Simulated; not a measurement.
# Pr2Cs2Cd2Se6, a composed functional: a self-consistent calculation at fixed positions

Program: an electronic-structure code (development build), plane waves with its own PAW datasets. The cell is strained, with displaced atoms. It was generated, and needn't be a real material.

## Input

Lengths are in Å, energies in eV and positions fractional. Keys for the starting density, mixing and convergence are left out.

```yaml
crystal:
  lattice:
    - [4.355919, 0.001262, -0.001398]
    - [2.175677, -7.832386, 0.018404]
    - [0.003642, 0.027533, -11.287927]
  atoms:
    - { symbol: Pr, position: [0.010097, 0.99296, 0.998209] }
    - { symbol: Pr, position: [0.985977, 0.009306, 0.502996] }
    - { symbol: Cs, position: [0.739382, 0.507618, 0.747912] }
    - { symbol: Cs, position: [0.241714, 0.484443, 0.253236] }
    - { symbol: Cd, position: [0.467328, 0.081378, 0.751474] }
    - { symbol: Cd, position: [0.548347, 0.923814, 0.25237] }
    - { symbol: Se, position: [0.064137, 0.88577, 0.75305] }
    - { symbol: Se, position: [0.918161, 0.12914, 0.252542] }
    - { symbol: Se, position: [0.371338, 0.241346, 0.949176] }
    - { symbol: Se, position: [0.623402, 0.757379, 0.446946] }
    - { symbol: Se, position: [0.597555, 0.766155, 0.057024] }
    - { symbol: Se, position: [0.369032, 0.250587, 0.554173] }
kpoints:
  mp_grid: { grid: [4, 3, 2], shift: [0.0, 0.0, 0.0] }
magnetization:
  spin_polarized: false
scf:
  occupations: { method: fermi_dirac }
  lower_state_search: standard
hamiltonian:
  pseudopotentials: { kind: paw }
  xc: { exchange: r2scan, correlation: pbe }
basis:
  ecutwfc: 500
```

## Result

- Free energy: -74684.8463 eV per cell, -6223.7372 eV per atom (its zero depends on the PAW datasets)
- Energy extrapolated to zero smearing: -74684.6165 eV per cell
- Valence electrons: 180
- k-points at the start of the run: 14
- Spin: not polarised

Electrons near each atom are the smooth valence density's integral over a sphere (radii in Å: Pr 1.40, Cs 1.40, Cd 1.40, Se 1.40). The spheres may overlap, only waves up to 11 Å⁻¹ are summed, and the values aren't ionic charges.

| Atom | Electrons |
|---|---|
| Pr 1 | 10.36 |
| Pr 2 | 10.34 |
| Cs 3 | 6.72 |
| Cs 4 | 6.71 |
| Cd 5 | 18.83 |
| Cd 6 | 18.83 |
| Se 7 | 15.20 |
| Se 8 | 15.16 |
| Se 9 | 15.14 |
| Se 10 | 15.13 |
| Se 11 | 15.19 |
| Se 12 | 15.14 |

Long-wave Fourier components of the smooth valence density, as its integral over the cell times exp(-iG·r), in electrons:

| h k l | d, Å | Re | Im |
|---|---|---|---|
| 0 0 1 | 11.288 | -0.36 | -0.13 |
| 0 1 0 | 7.833 | 64.9 | -2.17 |
| 0 1 -1 | 6.450 | -13.6 | 0.49 |
| 0 1 1 | 6.421 | 17.1 | 1.37 |
| 0 0 2 | 5.644 | -11.9 | 0.79 |
| 0 1 -2 | 4.590 | -18.4 | -0.19 |
| 0 1 2 | 4.569 | -18.6 | 2.11 |
| 1 0 0 | 4.197 | -29.6 | 0.65 |
| 1 1 0 | 4.196 | -28.3 | 0.93 |
| 1 0 1 | 3.937 | 20.2 | -2.03 |
| 1 1 -1 | 3.934 | 18.4 | -2.59 |
| 1 1 1 | 3.932 | -16.9 | -0.12 |
| 1 0 -1 | 3.932 | -22.6 | -3.83 |
| 0 2 0 | 3.917 | -8.23 | 2.01 |

This state isn't known to be the ground state.
